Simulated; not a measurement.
# Li4S4Cu2, r2SCAN +U: a self-consistent calculation at fixed positions

Program: an electronic-structure code (development build), plane waves with its own PAW datasets. The cell is a known structure type with other elements put in, at an estimated volume. It was generated, and needn't be a real material.

## Input

Lengths are in Å, energies in eV and positions fractional. Keys for the starting density, mixing and convergence are left out.

```yaml
crystal:
  lattice:
    - [0.0, 6.56011077, 0.0]
    - [4.19426829, 0.0, 0.0]
    - [2.09713364, 1.6400282, -5.38342542]
  atoms:
    - { symbol: Li, position: [0.35935, 0.7187, 0.5626] }
    - { symbol: Li, position: [0.85935, 0.7187, 0.5626] }
    - { symbol: Li, position: [0.14065, 0.2813, 0.4374] }
    - { symbol: Li, position: [0.64065, 0.2813, 0.4374] }
    - { symbol: S, position: [0.32135, 0.1427, 0.7146] }
    - { symbol: S, position: [0.82135, 0.1427, 0.7146] }
    - { symbol: S, position: [0.17865, 0.8573, 0.2854] }
    - { symbol: S, position: [0.67865, 0.8573, 0.2854] }
    - { symbol: Cu, position: [0.0, 0.0, 0.0] }
    - { symbol: Cu, position: [0.5, 0.0, 0.0] }
kpoints:
  mp_grid: { grid: [3, 5, 4], shift: [0.5, 0.0, 0.5] }
magnetization:
  spin_polarized: true
scf:
  occupations: { method: fermi_dirac, width: 0.0127 }
hamiltonian:
  pseudopotentials: { kind: paw }
  xc: r2scan
  hubbard:
    projectors: all-electron-ortho-atomic
    sites: [{ species: Cu, l: d, u: 6.61, j: 0.74 }]
basis:
  ecutwfc: 500
```

## Result

- Free energy: -17712.1621 eV per cell, -1771.2162 eV per atom (its zero depends on the PAW datasets)
- Energy extrapolated to zero smearing: -17712.1620 eV per cell
- Valence electrons: 74
- k-points at the start of the run: 30
- Spin: collinear
- Total spin moment of the cell: about 1.8 μB

Electrons near each atom are the smooth valence density's integral over a sphere (radii in Å: Li 1.40, S 1.32, Cu 1.40). The spheres may overlap, only waves up to 11 Å⁻¹ are summed, and the values aren't ionic charges. The spin moments are the program's own, from other spheres that don't overlap.

| Atom | Electrons | Spin moment, μB |
|---|---|---|
| Li 1 | 3.55 | 0.02 |
| Li 2 | 3.55 | 0.02 |
| Li 3 | 3.55 | 0.02 |
| Li 4 | 3.55 | 0.02 |
| S 5 | 5.59 | 0.18 |
| S 6 | 5.59 | 0.18 |
| S 7 | 5.59 | 0.18 |
| S 8 | 5.59 | 0.18 |
| Cu 9 | 18.92 | 0.33 |
| Cu 10 | 18.92 | 0.33 |

Long-wave Fourier components of the smooth valence density, as its integral over the cell times exp(-iG·r), in electrons:

| h k l | d, Å | Re | Im |
|---|---|---|---|
| 0 0 1 | 5.383 | 21.2 | 0.00 |
| 0 1 0 | 3.908 | 39.8 | 0.00 |
| 0 1 1 | 3.908 | 39.8 | 0.00 |
| 2 0 1 | 3.138 | 20.9 | 0.00 |
| 2 0 0 | 3.138 | 20.9 | 0.00 |
| 0 1 2 | 2.727 | 23.6 | 0.00 |
| 0 1 -1 | 2.727 | 23.6 | 0.00 |
| 0 0 2 | 2.692 | 24.8 | 0.00 |
| 2 1 1 | 2.584 | 26.1 | 0.00 |
| 2 -1 0 | 2.584 | 26.1 | 0.00 |
| 2 0 2 | 2.421 | 35.9 | 0.00 |
| 2 0 -1 | 2.421 | 35.9 | 0.00 |
| 2 1 2 | 2.329 | 20.9 | 0.00 |
| 2 -1 1 | 2.329 | 20.9 | 0.00 |

This state isn't known to be the ground state.
